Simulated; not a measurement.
# Ca2O4H4, PBEsol: a self-consistent calculation at fixed positions

Program: an electronic-structure code (development build), plane waves with its own PAW datasets. The cell is strained, with displaced atoms. It was generated, and needn't be a real material.

## Input

Lengths are in Å, energies in eV and positions fractional. Keys for the starting density, mixing and convergence are left out.

```yaml
crystal:
  lattice:
    - [1.820579, 3.119942, -5.045247]
    - [-3.603013, 0.019951, 0.02661]
    - [1.747867, 3.113563, 5.014594]
  atoms:
    - { symbol: Ca, position: [0.99979, 0.001532, 0.991702], spin: 0.1 }
    - { symbol: Ca, position: [0.492354, 0.995337, 0.496892], spin: 0.1 }
    - { symbol: O, position: [0.460848, 0.345461, 0.211143], spin: 0.1 }
    - { symbol: O, position: [0.962548, 0.321239, 0.701928], spin: 0.1 }
    - { symbol: O, position: [0.045815, 0.681559, 0.303078], spin: 0.1 }
    - { symbol: O, position: [0.534907, 0.658791, 0.789878], spin: 0.1 }
    - { symbol: H, position: [0.048719, 0.322916, 0.601688], spin: 0.1 }
    - { symbol: H, position: [0.552764, 0.318032, 0.093787], spin: 0.1 }
    - { symbol: H, position: [0.442281, 0.668938, 0.89147], spin: 0.1 }
    - { symbol: H, position: [0.947764, 0.665614, 0.39054], spin: 0.1 }
kpoints:
  mp_grid: { grid: [4, 6, 4], shift: [0.5, 0.5, 0.0] }
magnetization:
  spin_polarized: true
scf:
  occupations: { method: fermi_dirac, width: 0.03 }
hamiltonian:
  pseudopotentials: { kind: paw }
  xc: pbesol
basis:
  ecutwfc: 420
total_charge: 1.0
```

## Result

- Free energy: -5904.2100 eV per cell, -590.4210 eV per atom (its zero depends on the PAW datasets)
- Energy extrapolated to zero smearing: -5904.2007 eV per cell
- Valence electrons: 47
- k-points at the start of the run: 48
- Spin: collinear
- Total spin moment of the cell: about 1.0 μB

Electrons near each atom are the smooth valence density's integral over a sphere (radii in Å: Ca 1.40, O 0.95, H 0.66). The spheres may overlap, only waves up to 11 Å⁻¹ are summed, and the values aren't ionic charges. The spin moments are the program's own, from other spheres that don't overlap.

| Atom | Electrons | Spin moment, μB |
|---|---|---|
| Ca 1 | 8.39 | 0.00 |
| Ca 2 | 8.43 | 0.00 |
| O 3 | 5.65 | 0.10 |
| O 4 | 5.76 | 0.08 |
| O 5 | 5.76 | 0.08 |
| O 6 | 5.72 | 0.08 |
| H 7 | 1.11 | 0.00 |
| H 8 | 0.83 | 0.00 |
| H 9 | 1.01 | 0.00 |
| H 10 | 1.13 | 0.00 |

Long-wave Fourier components of the smooth valence density, as its integral over the cell times exp(-iG·r), in electrons:

| h k l | d, Å | Re | Im |
|---|---|---|---|
| 1 0 0 | 5.314 | -0.05 | -0.81 |
| 0 0 1 | 5.307 | -0.77 | 0.34 |
| 1 0 -1 | 5.029 | 11.8 | -0.10 |
| 1 -1 0 | 3.408 | 0.76 | 0.27 |
| 0 1 -1 | 3.376 | -0.59 | -0.55 |
| 0 1 0 | 3.137 | 1.67 | 0.20 |
| 1 0 1 | 3.127 | 1.17 | 0.81 |
| 1 -1 1 | 3.107 | 1.32 | 0.65 |
| 2 0 -1 | 2.957 | -0.10 | -0.86 |
| 1 0 -2 | 2.953 | 0.19 | -0.47 |
| 1 -1 -1 | 2.676 | 26.2 | -0.09 |
| 2 -1 0 | 2.659 | -3.49 | 0.39 |
| 2 0 0 | 2.657 | 26.0 | 0.35 |
| 0 0 2 | 2.654 | -3.35 | 1.02 |

This state isn't known to be the ground state.
